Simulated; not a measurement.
# SnTiS4Cu2, r2SCAN +U: a self-consistent calculation at fixed positions

Program: an electronic-structure code (development build), plane waves with its own PAW datasets. The cell is a known structure type with other elements put in, at an estimated volume. It was generated, and needn't be a real material.

## Input

Lengths are in Å, energies in eV and positions fractional. Keys for the starting density, mixing and convergence are left out.

```yaml
crystal:
  lattice:
    - [0.0, 5.47748087, 0.0]
    - [5.47748087, 0.0, 0.0]
    - [2.73874094, 2.73874094, -5.47636423]
  atoms:
    - { symbol: Sn, position: [0.5, 0.5, 0.0] }
    - { symbol: Ti, position: [0.0, 0.0, 0.0] }
    - { symbol: S, position: [0.3753, 0.3753, 0.7336] }
    - { symbol: S, position: [0.6247, 0.1089, 0.2664] }
    - { symbol: S, position: [0.8911, 0.8911, 0.7336] }
    - { symbol: S, position: [0.1089, 0.6247, 0.2664] }
    - { symbol: Cu, position: [0.75, 0.25, 0.5] }
    - { symbol: Cu, position: [0.25, 0.75, 0.5] }
kpoints:
  mp_grid: { grid: [4, 4, 4], shift: [0.0, 0.0, 0.5] }
magnetization:
  spin_polarized: true
scf:
  occupations: { method: fermi_dirac }
hamiltonian:
  pseudopotentials: { kind: paw }
  xc: r2scan
  hubbard:
    projectors: all-electron-ortho-atomic
    sites:
      - { species: Cu, l: d, u_eff: 5.6 }
      - { species: Ti, l: d, u_eff: 6.33 }
basis:
  ecutwfc: 500
```

## Result

- Free energy: -25429.9348 eV per cell, -3178.7418 eV per atom (its zero depends on the PAW datasets)
- Energy extrapolated to zero smearing: -25429.9345 eV per cell
- Valence electrons: 88
- k-points at the start of the run: 11
- Spin: collinear
- Total spin moment of the cell: about 2.0 μB

Electrons near each atom are the smooth valence density's integral over a sphere (radii in Å: Sn 1.40, Ti 1.40, S 1.32, Cu 1.40). The spheres may overlap, only waves up to 11 Å⁻¹ are summed, and the values aren't ionic charges. The spin moments are the program's own, from other spheres that don't overlap.

| Atom | Electrons | Spin moment, μB |
|---|---|---|
| Sn 1 | 12.25 | 0.02 |
| Ti 2 | 11.00 | 1.46 |
| S 3 | 5.51 | -0.01 |
| S 4 | 5.51 | -0.01 |
| S 5 | 5.51 | -0.01 |
| S 6 | 5.51 | -0.01 |
| Cu 7 | 18.78 | 0.00 |
| Cu 8 | 18.78 | 0.00 |

Long-wave Fourier components of the smooth valence density, as its integral over the cell times exp(-iG·r), in electrons:

| h k l | d, Å | Re | Im |
|---|---|---|---|
| 0 0 1 | 5.476 | -15.4 | 0.00 |
| 0 1 0 | 4.899 | -0.73 | 0.00 |
| 0 1 1 | 4.899 | -0.73 | 0.00 |
| 1 0 0 | 4.899 | -0.73 | 0.00 |
| 1 0 1 | 4.899 | -0.73 | 0.00 |
| 1 -1 0 | 3.873 | -13.9 | 0.00 |
| 1 1 1 | 3.873 | -13.9 | 0.00 |
| 1 -1 1 | 3.162 | 45.9 | 11.6 |
| 1 -1 -1 | 3.162 | 45.9 | -11.6 |
| 1 1 0 | 3.162 | 45.9 | 11.6 |
| 1 1 2 | 3.162 | 45.9 | -11.6 |
| 0 1 2 | 3.038 | -1.11 | 0.00 |
| 0 1 -1 | 3.038 | -1.11 | 0.00 |
| 1 0 2 | 3.038 | -1.11 | 0.00 |

This state isn't known to be the ground state.
